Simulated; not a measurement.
# RbO2Ag, a composed functional: a self-consistent calculation at fixed positions

Program: an electronic-structure code (development build), plane waves with its own PAW datasets. The cell is a known structure type with other elements put in, at an estimated volume. It was generated, and needn't be a real material.

## Input

Lengths are in Å, energies in eV and positions fractional. Keys for the starting density, mixing and convergence are left out.

```yaml
crystal:
  lattice:
    - [1.694859, 2.935576, 0.0]
    - [-1.694859, 2.935576, 0.0]
    - [0.0, -1.957051, 6.375186]
  atoms:
    - { symbol: Rb, position: [0.0, 0.0, 0.0] }
    - { symbol: O, position: [0.223, 0.223, 0.669] }
    - { symbol: O, position: [0.777, 0.777, 0.331] }
    - { symbol: Ag, position: [0.5, 0.5, 0.5] }
kpoints:
  mp_grid: { grid: [4, 4, 2], shift: [0, 0, 0] }
magnetization:
  spin_polarized: false
scf:
  occupations: { method: cold, width: 0.1217 }
hamiltonian:
  pseudopotentials: { kind: paw }
  xc: { exchange: pbe, correlation: pbe, exx: { coeff: 0.244 } }
basis:
  ecutwfc: 420
```

## Result

The hybrid ran on the mesh above. Its free energy and density were then corrected to a 6×6×3 mesh, by adding the change that a PBE run showed between the two meshes.

- Free energy: -11992.4717 eV per cell, -2998.1179 eV per atom (its zero depends on the PAW datasets)
- Valence electrons: 40
- k-points at the start of the run: 14
- Spin: not polarised

Electrons near each atom are the smooth valence density's integral over a sphere (radii in Å: Rb 1.40, O 0.95, Ag 1.40). The spheres may overlap, only waves up to 11 Å⁻¹ are summed, and the values aren't ionic charges.

| Atom | Electrons |
|---|---|
| Rb 1 | 7.52 |
| O 2 | 5.52 |
| O 3 | 5.52 |
| Ag 4 | 18.02 |

Long-wave Fourier components of the smooth valence density, as the integral over the cell of the density times exp(-iG·r), in electrons:

| h k l | d, Å | Re | Im |
|---|---|---|---|
| 0 0 1 | 6.375 | -15.4 | 0.00 |
| 0 0 2 | 3.188 | 12.5 | 0.00 |
| 0 1 0 | 2.902 | -6.77 | 0.00 |
| 1 0 0 | 2.902 | -6.77 | 0.00 |
| 1 1 -1 | 2.902 | -6.77 | 0.00 |
| 1 0 -1 | 2.806 | 7.63 | 0.00 |
| 0 1 -1 | 2.806 | 7.63 | 0.00 |
| 1 1 0 | 2.806 | 7.64 | 0.00 |
| 1 0 1 | 2.502 | 20.0 | 0.00 |
| 0 1 1 | 2.502 | 20.0 | 0.00 |
| 1 1 -2 | 2.502 | 20.0 | 0.00 |
| 0 1 -2 | 2.329 | -2.00 | 0.00 |
| 1 0 -2 | 2.329 | -2.00 | 0.00 |
| 1 1 1 | 2.329 | -2.00 | 0.00 |

This state isn't known to be the ground state.
